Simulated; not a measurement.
# PrOH5C, PBE: a self-consistent calculation at fixed positions

Program: an electronic-structure code (development build), plane waves with its own PAW datasets. The system is an isolated atom, molecule or cluster in a periodic box.

## Input

Lengths are in Å, energies in eV and positions fractional. Keys for the starting density, mixing and convergence are left out.

```yaml
crystal:
  lattice:
    - [14.186001, 0.0, 0.0]
    - [0.0, 14.820053, 0.0]
    - [0.0, 0.0, 13.929777]
  atoms:
    - { symbol: Pr, position: [0.466347407, 0.449551751, 0.40941547], spin: 2 }
    - { symbol: O, position: [0.40023599, 0.611784519, 0.420048067] }
    - { symbol: H, position: [0.406934188, 0.653294722, 0.469721456] }
    - { symbol: H, position: [0.362201482, 0.643043504, 0.36886383] }
    - { symbol: C, position: [0.568370958, 0.406715445, 0.583647776] }
    - { symbol: H, position: [0.565535876, 0.462274006, 0.63113617] }
    - { symbol: H, position: [0.534706903, 0.346705278, 0.615310157] }
    - { symbol: H, position: [0.637798518, 0.391093649, 0.565188337] }
kpoints:
  mp_grid: { grid: [1, 1, 1], shift: [0.0, 0.0, 0.0] }
magnetization:
  spin_polarized: true
scf:
  occupations: { method: fermi_dirac }
hamiltonian:
  pseudopotentials: { kind: paw }
  xc: pbe
basis:
  ecutwfc: 420
```

## Result

- Free energy: -7830.1953 eV per cell, -978.7744 eV per atom (its zero depends on the PAW datasets)
- Energy extrapolated to zero smearing: -7830.1073 eV per cell
- Valence electrons: 28
- k-points at the start of the run: 1
- Spin: collinear
- Total spin moment of the cell: about 3.4 μB

Electrons near each atom are the smooth valence density's integral over a sphere (radii in Å: Pr 1.40, O 0.95, H 0.66, C 1.06). The spheres may overlap, only waves up to 11 Å⁻¹ are summed, and the values aren't ionic charges. The spin moments are the program's own, from other spheres that don't overlap.

| Atom | Electrons | Spin moment, μB |
|---|---|---|
| Pr 1 | 10.40 | 2.60 |
| O 2 | 5.99 | 0.00 |
| H 3 | 1.14 | 0.00 |
| H 4 | 0.94 | 0.00 |
| C 5 | 4.38 | 0.00 |
| H 6 | 0.91 | 0.00 |
| H 7 | 0.86 | 0.00 |
| H 8 | 0.93 | 0.00 |

Long-wave Fourier components of the smooth valence density, as its integral over the cell times exp(-iG·r), in electrons:

| h k l | d, Å | Re | Im |
|---|---|---|---|
| 0 1 0 | 14.820 | -23.1 | -2.52 |
| 1 0 0 | 14.186 | -24.3 | -4.15 |
| 0 0 1 | 13.930 | -22.8 | -6.46 |
| 1 1 0 | 10.248 | 24.2 | 6.07 |
| 1 -1 0 | 10.248 | 16.3 | 0.34 |
| 0 1 1 | 10.150 | 21.4 | 7.46 |
| 0 1 -1 | 10.150 | 16.2 | -3.80 |
| 1 0 1 | 9.939 | 14.7 | 9.11 |
| 1 0 -1 | 9.939 | 25.0 | -2.16 |
| 1 1 1 | 8.255 | -17.7 | -10.1 |
| 1 1 -1 | 8.255 | -22.0 | 0.44 |
| 1 -1 1 | 8.255 | -7.19 | -5.34 |
| 1 -1 -1 | 8.255 | -19.1 | 4.22 |
| 0 2 0 | 7.410 | 11.6 | 4.98 |

This state isn't known to be the ground state.
